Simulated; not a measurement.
# MgN2Be2, r2SCAN: a self-consistent calculation at fixed positions

Program: an electronic-structure code (development build), plane waves with its own PAW datasets. The cell is strained, with displaced atoms. It was generated, and needn't be a real material. It carries a charge of +1 e.

## Input

Lengths are in Å, energies in eV and positions fractional. Keys for the starting density, mixing and convergence are left out.

```yaml
crystal:
  lattice:
    - [1.485724, 2.652023, -0.04705]
    - [-1.524984, 2.674689, 0.048665]
    - [-0.164788, 0.001606, 5.039578]
  atoms:
    - { symbol: Mg, position: [0.016112, 0.99212, 0.012756], spin: 0.2 }
    - { symbol: "N", position: [0.336797, 0.314444, 0.289761], spin: 0.2 }
    - { symbol: "N", position: [0.678396, 0.661775, 0.73527], spin: 0.2 }
    - { symbol: Be, position: [0.346223, 0.336686, 0.626076], spin: 0.2 }
    - { symbol: Be, position: [0.6632, 0.692023, 0.374644], spin: 0.2 }
kpoints:
  mp_grid: { grid: [7, 7, 4], shift: [0.5, 0.0, 0.0] }
magnetization:
  spin_polarized: true
scf:
  occupations: { method: fermi_dirac, width: 0.0247 }
hamiltonian:
  pseudopotentials: { kind: paw }
  xc: r2scan
basis:
  ecutwfc: 500
total_charge: 1.0
```

## Result

- Free energy: -2895.9964 eV per cell, -579.1993 eV per atom (its zero depends on the PAW datasets)
- Energy extrapolated to zero smearing: -2895.9945 eV per cell
- Valence electrons: 23
- k-points at the start of the run: 99
- Spin: collinear, with every site's spin moment under 0.01 μB

Electrons near each atom are the smooth valence density's integral over a sphere (radii in Å: Mg 1.40, N 1.02, Be 1.31). The spheres may overlap, only waves up to 11 Å⁻¹ are summed, and the values aren't ionic charges.

| Atom | Electrons |
|---|---|
| Mg 1 | 9.31 |
| N 2 | 4.96 |
| N 3 | 4.85 |
| Be 4 | 3.12 |
| Be 5 | 3.16 |

Long-wave Fourier components of the smooth valence density, as the integral over the cell of the density times exp(-iG·r), in electrons:

| h k l | d, Å | Re | Im |
|---|---|---|---|
| 0 0 1 | 5.032 | 5.25 | -0.57 |
| 1 1 0 | 2.663 | 2.85 | -0.37 |
| 0 1 0 | 2.635 | 3.57 | 0.13 |
| 1 0 0 | 2.601 | 3.37 | -0.55 |
| 0 0 2 | 2.516 | 1.08 | -0.16 |
| 0 1 1 | 2.390 | 2.51 | -0.22 |
| 1 0 -1 | 2.365 | 11.4 | 0.02 |
| 1 1 -1 | 2.354 | 2.96 | -0.34 |
| 1 1 1 | 2.354 | 11.1 | -1.04 |
| 0 1 -1 | 2.282 | 10.9 | 1.59 |
| 1 0 1 | 2.260 | 2.55 | -0.61 |
| 0 1 2 | 1.873 | 8.00 | -0.81 |
| 1 0 -2 | 1.861 | 6.09 | 0.42 |
| 1 1 -2 | 1.829 | 8.05 | 1.11 |

This state isn't known to be the ground state.
